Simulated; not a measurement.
# Hg4O8, r2SCAN: a self-consistent calculation at fixed positions

Program: an electronic-structure code (development build), plane waves with its own PAW datasets. The cell matches entry 1539442 of the Crystallography Open Database, at 1.028 times its volume per atom.

## Input

Lengths are in Å, energies in eV and positions fractional. Keys for the starting density, mixing and convergence are left out.

```yaml
crystal:
  lattice:
    - [6.136288, 0.0, 0.0]
    - [0.0, 6.06564, 0.0]
    - [0.0, 0.0, 4.844438]
  atoms:
    - { symbol: Hg, position: [0.0, 0.0, 0.0] }
    - { symbol: Hg, position: [0.5, 0.0, 0.5] }
    - { symbol: Hg, position: [0.5, 0.5, 0.0] }
    - { symbol: Hg, position: [0.0, 0.5, 0.5] }
    - { symbol: O, position: [0.075, 0.062, 0.405] }
    - { symbol: O, position: [0.425, 0.938, 0.905] }
    - { symbol: O, position: [0.575, 0.438, 0.595] }
    - { symbol: O, position: [0.925, 0.562, 0.095] }
    - { symbol: O, position: [0.925, 0.938, 0.595] }
    - { symbol: O, position: [0.575, 0.062, 0.095] }
    - { symbol: O, position: [0.425, 0.562, 0.405] }
    - { symbol: O, position: [0.075, 0.438, 0.905] }
kpoints:
  mp_grid: { grid: [3, 3, 4], shift: [0.0, 0.0, 0.5] }
magnetization:
  spin_polarized: false
scf:
  occupations: { method: gaussian, width: 0.0428 }
  lower_state_search: "off"
hamiltonian:
  pseudopotentials: { kind: paw }
  xc: r2scan
basis:
  ecutwfc: 500
```

## Result

- Free energy: -59838.6832 eV per cell, -4986.5569 eV per atom (its zero depends on the PAW datasets)
- Energy extrapolated to zero smearing: -59838.6832 eV per cell
- Valence electrons: 128
- k-points at the start of the run: 8
- Spin: not polarised

Electrons near each atom are the smooth valence density's integral over a sphere (radii in Å: Hg 1.40, O 0.95). The spheres may overlap, only waves up to 11 Å⁻¹ are summed, and the values aren't ionic charges.

| Atom | Electrons |
|---|---|
| Hg 1 | 18.62 |
| Hg 2 | 18.62 |
| Hg 3 | 18.62 |
| Hg 4 | 18.62 |
| O 5 | 5.62 |
| O 6 | 5.62 |
| O 7 | 5.62 |
| O 8 | 5.62 |
| O 9 | 5.62 |
| O 10 | 5.62 |
| O 11 | 5.62 |
| O 12 | 5.62 |

Long-wave Fourier components of the smooth valence density, as its integral over the cell times exp(-iG·r), in electrons:

| h k l | d, Å | Re | Im |
|---|---|---|---|
| 1 1 1 | 3.222 | 28.2 | 0.00 |
| 1 1 -1 | 3.222 | 28.2 | 0.00 |
| 1 -1 1 | 3.222 | 28.2 | 0.00 |
| 1 -1 -1 | 3.222 | 28.2 | 0.00 |
| 2 0 0 | 3.068 | 71.2 | 0.00 |
| 0 2 0 | 3.033 | 74.9 | 0.00 |
| 2 1 0 | 2.738 | -10.1 | 0.00 |
| 2 -1 0 | 2.738 | 10.1 | 0.00 |
| 0 2 1 | 2.571 | -12.2 | 0.00 |
| 0 2 -1 | 2.571 | 12.2 | 0.00 |
| 0 0 2 | 2.422 | 51.9 | 0.00 |
| 2 1 1 | 2.384 | -12.3 | 0.00 |
| 2 1 -1 | 2.384 | 12.3 | 0.00 |
| 2 -1 1 | 2.384 | -12.3 | 0.00 |

This state isn't known to be the ground state.
